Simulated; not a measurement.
# HfAs, PBE: a self-consistent calculation at fixed positions

Program: an electronic-structure code (development build), plane waves with its own PAW datasets. The system is an isolated atom, molecule or cluster in a periodic box.

## Input

Lengths are in Å, energies in eV and positions fractional. Keys for the starting density, mixing and convergence are left out.

```yaml
crystal:
  lattice:
    - [10.983489, 0.0, 0.0]
    - [0.0, 10.983489, 0.0]
    - [0.0, 0.0, 10.983489]
  atoms:
    - { symbol: Hf, position: [0.5, 0.5, 0.380427699], spin: 1.0 }
    - { symbol: As, position: [0.5, 0.5, 0.619572301], spin: 0.0 }
kpoints:
  mp_grid: { grid: [1, 1, 1], shift: [0.0, 0.0, 0.0] }
magnetization:
  spin_polarized: true
scf:
  occupations: { method: fermi_dirac, width: 0.0286 }
hamiltonian:
  pseudopotentials: { kind: paw }
  xc: pbe
basis:
  ecutwfc: 420
```

## Result

- Free energy: -20571.3414 eV per cell, -10285.6707 eV per atom (its zero depends on the PAW datasets)
- Energy extrapolated to zero smearing: -20571.3413 eV per cell
- Valence electrons: 41
- k-points at the start of the run: 1
- Spin: collinear
- Total spin moment of the cell: about 1.0 μB

Electrons near each atom are the smooth valence density's integral over a sphere (radii in Å: Hf 1.40, As 1.40). The spheres may overlap, only waves up to 11 Å⁻¹ are summed, and the values aren't ionic charges. The spin moments are the program's own, from other spheres that don't overlap.

| Atom | Electrons | Spin moment, μB |
|---|---|---|
| Hf 1 | 23.67 | 0.29 |
| As 2 | 13.72 | 0.16 |

Long-wave Fourier components of the smooth valence density, as its integral over the cell times exp(-iG·r), in electrons:

| h k l | d, Å | Re | Im |
|---|---|---|---|
| 0 0 1 | 10.983 | -29.0 | -6.70 |
| 0 1 0 | 10.983 | -39.4 | 0.00 |
| 1 0 0 | 10.983 | -39.4 | 0.00 |
| 0 1 1 | 7.766 | 27.9 | 6.55 |
| 0 1 -1 | 7.766 | 27.9 | -6.55 |
| 1 0 1 | 7.766 | 27.9 | 6.55 |
| 1 0 -1 | 7.766 | 27.9 | -6.55 |
| 1 1 0 | 7.766 | 38.0 | 0.00 |
| 1 -1 0 | 7.766 | 38.0 | 0.00 |
| 1 1 1 | 6.341 | -26.9 | -6.40 |
| 1 1 -1 | 6.341 | -26.9 | 6.40 |
| 1 -1 1 | 6.341 | -26.9 | -6.40 |
| 1 -1 -1 | 6.341 | -26.9 | 6.40 |
| 0 0 2 | 5.492 | 2.85 | 8.91 |

This state isn't known to be the ground state.
